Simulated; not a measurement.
# ScPd, RPBE: a self-consistent calculation at fixed positions

Program: an electronic-structure code (development build), plane waves with its own PAW datasets. The cell is a known structure type with other elements put in, then strained and with its atoms displaced. It was generated, and needn't be a real material.

## Input

Lengths are in Å, energies in eV and positions fractional. Keys for the starting density, mixing and convergence are left out.

```yaml
crystal:
  lattice:
    - [3.277922, -0.020219, 0.007822]
    - [-0.020219, 3.182014, 0.023014]
    - [0.007822, 0.023014, 3.169566]
  atoms:
    - { symbol: Sc, position: [0.552658, 0.569673, 0.511925] }
    - { symbol: Pd, position: [0.944849, 0.058872, 0.043761] }
kpoints:
  mp_grid: { grid: [6, 6, 6], shift: [0.0, 0.5, 0.5] }
magnetization:
  spin_polarized: false
scf:
  occupations: { method: gaussian, width: 0.0109 }
  lower_state_search: "off"
hamiltonian:
  pseudopotentials: { kind: paw }
  xc: rpbe
basis:
  ecutwfc: 420
```

## Result

- Free energy: -9121.8724 eV per cell, -4560.9362 eV per atom (its zero depends on the PAW datasets)
- Energy extrapolated to zero smearing: -9121.8723 eV per cell
- Valence electrons: 29
- k-points at the start of the run: 108
- Spin: not polarised

Electrons near each atom are the smooth valence density's integral over a sphere (radii in Å: Sc 1.40, Pd 1.40). The spheres may overlap, only waves up to 11 Å⁻¹ are summed, and the values aren't ionic charges.

| Atom | Electrons |
|---|---|
| Sc 1 | 9.85 |
| Pd 2 | 17.53 |

Long-wave Fourier components of the smooth valence density, as its integral over the cell times exp(-iG·r), in electrons:

| h k l | d, Å | Re | Im |
|---|---|---|---|
| 1 0 0 | 3.278 | 5.28 | 6.50 |
| 0 1 0 | 3.182 | 5.38 | -1.59 |
| 0 0 1 | 3.169 | 5.12 | -2.83 |
| 1 -1 0 | 2.297 | 11.5 | 6.36 |
| 1 0 1 | 2.284 | 13.2 | -1.26 |
| 1 0 -1 | 2.273 | 11.8 | 3.91 |
| 1 1 0 | 2.269 | 12.2 | -3.51 |
| 0 1 1 | 2.262 | 11.1 | -7.58 |
| 0 1 -1 | 2.229 | 12.9 | -2.46 |
| 1 -1 -1 | 1.866 | -0.08 | 4.79 |
| 1 1 1 | 1.857 | 3.74 | 0.85 |
| 1 -1 1 | 1.854 | 2.17 | 2.64 |
| 1 1 -1 | 1.833 | 3.35 | 3.87 |
| 2 0 0 | 1.639 | 6.25 | 1.54 |

This state isn't known to be the ground state.
